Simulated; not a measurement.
# HoCs3, r2SCAN: a self-consistent calculation at fixed positions

Program: an electronic-structure code (development build), plane waves with its own PAW datasets. The cell is a known structure type with other elements put in, at an estimated volume. It was generated, and needn't be a real material.

## Input

Lengths are in Å, energies in eV and positions fractional. Keys for the starting density, mixing and convergence are left out.

```yaml
crystal:
  lattice:
    - [5.342187, 0.0, 0.0]
    - [0.0, 5.342187, 0.0]
    - [0.0, 0.0, 5.342187]
  atoms:
    - { symbol: Ho, position: [0.0, 0.0, 0.0] }
    - { symbol: Cs, position: [0.0, 0.5, 0.5] }
    - { symbol: Cs, position: [0.5, 0.0, 0.5] }
    - { symbol: Cs, position: [0.5, 0.5, 0.0] }
kpoints:
  mp_grid: { grid: [4, 4, 4], shift: [0.5, 0.5, 0.5] }
magnetization:
  spin_polarized: false
scf:
  occupations: { method: cold, width: 0.1419 }
hamiltonian:
  pseudopotentials: { kind: paw }
  xc: r2scan
basis:
  ecutwfc: 500
```

## Result

- Free energy: -28381.1238 eV per cell, -7095.2810 eV per atom (its zero depends on the PAW datasets)
- Energy extrapolated to zero smearing: -28381.0855 eV per cell
- Valence electrons: 48
- k-points at the start of the run: 32 (the crystal's symmetry wasn't imposed)
- Spin: not polarised

Electrons near each atom are the smooth valence density's integral over a sphere (radii in Å: Ho 1.40, Cs 1.40). The spheres may overlap, only waves up to 11 Å⁻¹ are summed, and the values aren't ionic charges.

| Atom | Electrons |
|---|---|
| Ho 1 | 18.98 |
| Cs 2 | 6.76 |
| Cs 3 | 6.76 |
| Cs 4 | 6.76 |

Long-wave Fourier components of the smooth valence density, as its integral over the cell times exp(-iG·r), in electrons:

| h k l | d, Å | Re | Im |
|---|---|---|---|
| 0 0 1 | 5.342 | 11.8 | 0.00 |
| 0 1 0 | 5.342 | 11.8 | 0.00 |
| 1 0 0 | 5.342 | 11.8 | 0.00 |
| 0 1 1 | 3.777 | 11.1 | 0.00 |
| 0 1 -1 | 3.777 | 11.1 | 0.00 |
| 1 0 1 | 3.777 | 11.1 | 0.00 |
| 1 0 -1 | 3.777 | 11.1 | 0.00 |
| 1 1 0 | 3.777 | 11.1 | 0.00 |
| 1 -1 0 | 3.777 | 11.1 | 0.00 |
| 1 1 1 | 3.084 | 23.0 | 0.00 |
| 1 1 -1 | 3.084 | 22.9 | 0.00 |
| 1 -1 1 | 3.084 | 22.9 | 0.00 |
| 1 -1 -1 | 3.084 | 22.9 | 0.00 |
| 0 0 2 | 2.671 | 19.4 | 0.00 |

This state isn't known to be the ground state.
